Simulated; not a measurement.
# Lu2GeAu, HSE06: a self-consistent calculation at fixed positions

Program: an electronic-structure code (development build), plane waves with its own PAW datasets. The cell is a known structure type with other elements put in, then strained and with its atoms displaced. It was generated, and needn't be a real material.

## Input

Lengths are in Å, energies in eV and positions fractional. Keys for the starting density, mixing and convergence are left out.

```yaml
crystal:
  lattice:
    - [0.000131, 3.465213, 3.575109]
    - [3.534031, 0.028726, 3.546514]
    - [3.490775, 3.393363, 0.071982]
  atoms:
    - { symbol: Lu, position: [0.216709, 0.26827, 0.232613] }
    - { symbol: Lu, position: [0.505717, 0.555816, 0.440617] }
    - { symbol: Ge, position: [0.885973, 0.028561, 0.006684] }
    - { symbol: Au, position: [0.813357, 0.797391, 0.686741] }
kpoints:
  mp_grid: { grid: [3, 3, 3], shift: [0, 0, 0] }
magnetization:
  spin_polarized: false
scf:
  occupations: { method: fermi_dirac }
hamiltonian:
  pseudopotentials: { kind: paw }
  xc: hse06
basis:
  ecutwfc: 420
```

## Result

The hybrid ran on the mesh above. Its free energy and density were then corrected to a 5×5×5 mesh, by adding the change that a PBE run showed between the two meshes.

- Free energy: -46912.3990 eV per cell, -11728.0997 eV per atom (its zero depends on the PAW datasets)
- Valence electrons: 83
- k-points at the start of the run: 14
- Spin: not polarised

Electrons near each atom are the smooth valence density's integral over a sphere (radii in Å: Lu 1.40, Ge 1.40, Au 1.40). The spheres may overlap, only waves up to 11 Å⁻¹ are summed, and the values aren't ionic charges.

| Atom | Electrons |
|---|---|
| Lu 1 | 23.05 |
| Lu 2 | 23.00 |
| Ge 3 | 13.00 |
| Au 4 | 17.99 |

Long-wave Fourier components of the smooth valence density, as its integral over the cell times exp(-iG·r), in electrons:

| h k l | d, Å | Re | Im |
|---|---|---|---|
| 1 0 0 | 4.061 | -1.67 | 2.00 |
| 1 1 1 | 4.060 | -18.2 | 11.2 |
| 0 1 0 | 4.015 | -5.57 | -1.09 |
| 0 0 1 | 3.950 | -10.5 | -14.0 |
| 1 1 0 | 3.523 | -2.48 | 5.10 |
| 0 1 1 | 3.512 | -2.94 | -3.14 |
| 1 0 1 | 3.414 | -5.03 | 6.85 |
| 1 2 1 | 2.503 | 45.7 | -6.86 |
| 2 1 1 | 2.488 | 39.3 | 7.11 |
| 1 0 -1 | 2.472 | 41.6 | -5.46 |
| 1 -1 0 | 2.463 | 43.1 | 15.0 |
| 1 1 2 | 2.432 | 45.3 | 14.5 |
| 0 1 -1 | 2.417 | 41.0 | -20.2 |
| 2 2 1 | 2.140 | 2.02 | 3.12 |

This state isn't known to be the ground state.
